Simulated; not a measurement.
# Eu2In4As4, PBE: a self-consistent calculation at fixed positions

Program: an electronic-structure code (development build), plane waves with its own PAW datasets. The cell is strained, with displaced atoms. It was generated, and needn't be a real material.

## Input

Lengths are in Å, energies in eV and positions fractional. Keys for the starting density, mixing and convergence are left out.

```yaml
crystal:
  lattice:
    - [4.178443, 0.010984, -0.044322]
    - [-2.079709, 3.622415, 0.041216]
    - [-0.188482, 0.093567, 17.776633]
  atoms:
    - { symbol: Eu, position: [0.018483, 0.022001, 0.495754] }
    - { symbol: Eu, position: [0.028009, 0.007056, 0.003786] }
    - { symbol: In, position: [0.668788, 0.348221, 0.328348] }
    - { symbol: In, position: [0.347807, 0.662219, 0.831805] }
    - { symbol: In, position: [0.69006, 0.330503, 0.167477] }
    - { symbol: In, position: [0.300442, 0.647587, 0.67581] }
    - { symbol: As, position: [0.359293, 0.693711, 0.392494] }
    - { symbol: As, position: [0.657038, 0.335297, 0.891616] }
    - { symbol: As, position: [0.348904, 0.686601, 0.105389] }
    - { symbol: As, position: [0.672498, 0.336562, 0.60686] }
kpoints:
  mp_grid: { grid: [5, 5, 1], shift: [0.5, 0.5, 0.5] }
magnetization:
  spin_polarized: false
scf:
  occupations: { method: fermi_dirac }
  lower_state_search: "off"
hamiltonian:
  pseudopotentials: { kind: paw }
  xc: pbe
basis:
  ecutwfc: 420
```

## Result

- Free energy: -59341.1223 eV per cell, -5934.1122 eV per atom (its zero depends on the PAW datasets)
- Energy extrapolated to zero smearing: -59340.2560 eV per cell
- Valence electrons: 146
- k-points at the start of the run: 13
- Spin: not polarised

Electrons near each atom are the smooth valence density's integral over a sphere (radii in Å: Eu 1.40, In 1.40, As 1.40). The spheres may overlap, only waves up to 11 Å⁻¹ are summed, and the values aren't ionic charges.

| Atom | Electrons |
|---|---|
| Eu 1 | 14.77 |
| Eu 2 | 14.78 |
| In 3 | 11.50 |
| In 4 | 11.55 |
| In 5 | 11.52 |
| In 6 | 11.49 |
| As 7 | 14.21 |
| As 8 | 14.21 |
| As 9 | 14.23 |
| As 10 | 14.15 |

Long-wave Fourier components of the smooth valence density, as the integral over the cell of the density times exp(-iG·r), in electrons:

| h k l | d, Å | Re | Im |
|---|---|---|---|
| 0 0 1 | 17.773 | 0.86 | -0.48 |
| 0 0 2 | 8.886 | 17.8 | 0.53 |
| 0 0 3 | 5.924 | -0.04 | -3.40 |
| 0 0 4 | 4.443 | -34.9 | -0.61 |
| 1 0 0 | 3.629 | -18.5 | -1.45 |
| 0 1 0 | 3.628 | -16.9 | -0.73 |
| 1 -1 0 | 3.612 | -17.9 | -1.18 |
| 1 0 -1 | 3.565 | -5.16 | -1.43 |
| 0 1 1 | 3.562 | -0.26 | -2.11 |
| 1 -1 -1 | 3.556 | 1.67 | -1.53 |
| 0 0 5 | 3.555 | -2.47 | -2.78 |
| 0 1 -1 | 3.547 | 0.62 | 4.28 |
| 1 0 1 | 3.546 | 2.74 | -0.50 |
| 1 -1 1 | 3.523 | -1.65 | -0.37 |

This state isn't known to be the ground state. Spin polarisation was switched off, and a magnetic state may lie much lower.
